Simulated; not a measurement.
# Ni2F4, PBE +U: a self-consistent calculation at fixed positions

Program: an electronic-structure code (development build), plane waves with its own PAW datasets. The cell is strained, with displaced atoms. It was generated, and needn't be a real material.

## Input

Lengths are in Å, energies in eV and positions fractional. Keys for the starting density, mixing and convergence are left out.

```yaml
crystal:
  lattice:
    - [4.776589, -7.0e-05, 0.035909]
    - [-7.0e-05, 4.768007, 0.014243]
    - [0.023815, 0.009446, 3.15137]
  atoms:
    - { symbol: Ni, position: [0.980133, 0.967759, 0.993373] }
    - { symbol: Ni, position: [0.510972, 0.48167, 0.498699] }
    - { symbol: F, position: [0.309307, 0.308172, 0.049488] }
    - { symbol: F, position: [0.217753, 0.788599, 0.495086] }
    - { symbol: F, position: [0.732076, 0.728093, 0.995958] }
    - { symbol: F, position: [0.801536, 0.20224, 0.480801] }
kpoints:
  mp_grid: { grid: [4, 4, 6], shift: [0.0, 0.5, 0.0] }
magnetization:
  spin_polarized: true
scf:
  occupations: { method: fermi_dirac }
hamiltonian:
  pseudopotentials: { kind: paw }
  xc: pbe
  hubbard: { projectors: atomic, sites: [{ species: Ni, l: d, u_eff: 4.6 }] }
basis:
  ecutwfc: 420
```

## Result

- Free energy: -14909.3691 eV per cell, -2484.8948 eV per atom (its zero depends on the PAW datasets)
- Energy extrapolated to zero smearing: -14909.3691 eV per cell
- Valence electrons: 64
- k-points at the start of the run: 48
- Spin: collinear
- Total spin moment of the cell: about 0.0 μB

Electrons near each atom are the smooth valence density's integral over a sphere (radii in Å: Ni 1.38, F 0.96). The spheres may overlap, only waves up to 11 Å⁻¹ are summed, and the values aren't ionic charges. The spin moments are the program's own, from other spheres that don't overlap.

| Atom | Electrons | Spin moment, μB |
|---|---|---|
| Ni 1 | 18.01 | -1.56 |
| Ni 2 | 17.40 | 1.69 |
| F 3 | 6.72 | 0.06 |
| F 4 | 6.72 | -0.03 |
| F 5 | 6.86 | -0.01 |
| F 6 | 6.74 | -0.02 |

Long-wave Fourier components of the smooth valence density, as its integral over the cell times exp(-iG·r), in electrons:

| h k l | d, Å | Re | Im |
|---|---|---|---|
| 1 0 0 | 4.776 | 0.20 | 3.17 |
| 0 1 0 | 4.768 | 0.06 | 1.80 |
| 1 -1 0 | 3.374 | 29.3 | -2.95 |
| 1 1 0 | 3.374 | 28.9 | 7.29 |
| 0 0 1 | 3.151 | -0.23 | -1.99 |
| 1 0 1 | 2.649 | 18.9 | 2.41 |
| 0 1 1 | 2.636 | 17.5 | 5.33 |
| 0 1 -1 | 2.622 | 21.7 | 3.45 |
| 1 0 -1 | 2.612 | 21.2 | 0.49 |
| 2 0 0 | 2.388 | 7.18 | 4.46 |
| 0 2 0 | 2.384 | 6.41 | 8.83 |
| 1 1 1 | 2.320 | -16.7 | 5.95 |
| 1 -1 1 | 2.311 | 17.2 | 0.08 |
| 1 -1 -1 | 2.296 | 16.6 | 0.72 |

This state isn't known to be the ground state.
